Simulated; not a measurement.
# Sn3Hf, r2SCAN: a self-consistent calculation at fixed positions

Program: an electronic-structure code (development build), plane waves with its own PAW datasets. The cell is a known structure type with other elements put in, at an estimated volume. It was generated, and needn't be a real material.

## Input

Lengths are in Å, energies in eV and positions fractional. Keys for the starting density, mixing and convergence are left out.

```yaml
crystal:
  lattice:
    - [4.516917, 0.0, 0.0]
    - [0.0, 4.516917, 0.0]
    - [0.0, 0.0, 4.516917]
  atoms:
    - { symbol: Sn, position: [0.0, 0.5, 0.5] }
    - { symbol: Sn, position: [0.5, 0.0, 0.5] }
    - { symbol: Sn, position: [0.5, 0.5, 0.0] }
    - { symbol: Hf, position: [0.0, 0.0, 0.0] }
kpoints:
  mp_grid: { grid: [4, 4, 4], shift: [0.0, 0.0, 0.0] }
magnetization:
  spin_polarized: false
scf:
  occupations: { method: fermi_dirac }
  lower_state_search: "off"
hamiltonian:
  pseudopotentials: { kind: paw }
  xc: r2scan
basis:
  ecutwfc: 500
```

## Result

- Free energy: -33848.3756 eV per cell, -8462.0939 eV per atom (its zero depends on the PAW datasets)
- Energy extrapolated to zero smearing: -33848.3354 eV per cell
- Valence electrons: 68
- k-points at the start of the run: 10
- Spin: not polarised

Electrons near each atom are the smooth valence density's integral over a sphere (radii in Å: Sn 1.40, Hf 1.40). The spheres may overlap, only waves up to 11 Å⁻¹ are summed, and the values aren't ionic charges.

| Atom | Electrons |
|---|---|
| Sn 1 | 12.31 |
| Sn 2 | 12.31 |
| Sn 3 | 12.31 |
| Hf 4 | 23.80 |

Long-wave Fourier components of the smooth valence density, as its integral over the cell times exp(-iG·r), in electrons:

| h k l | d, Å | Re | Im |
|---|---|---|---|
| 0 0 1 | 4.517 | 10.6 | 0.00 |
| 0 1 0 | 4.517 | 10.6 | 0.00 |
| 1 0 0 | 4.517 | 10.6 | 0.00 |
| 0 1 1 | 3.194 | 9.35 | 0.00 |
| 0 1 -1 | 3.194 | 9.35 | 0.00 |
| 1 0 1 | 3.194 | 9.35 | 0.00 |
| 1 0 -1 | 3.194 | 9.35 | 0.00 |
| 1 1 0 | 3.194 | 9.35 | 0.00 |
| 1 -1 0 | 3.194 | 9.35 | 0.00 |
| 1 1 1 | 2.608 | 37.0 | 0.00 |
| 1 1 -1 | 2.608 | 37.0 | 0.00 |
| 1 -1 1 | 2.608 | 37.0 | 0.00 |
| 1 -1 -1 | 2.608 | 37.0 | 0.00 |
| 0 0 2 | 2.259 | 31.9 | 0.00 |

This state isn't known to be the ground state.
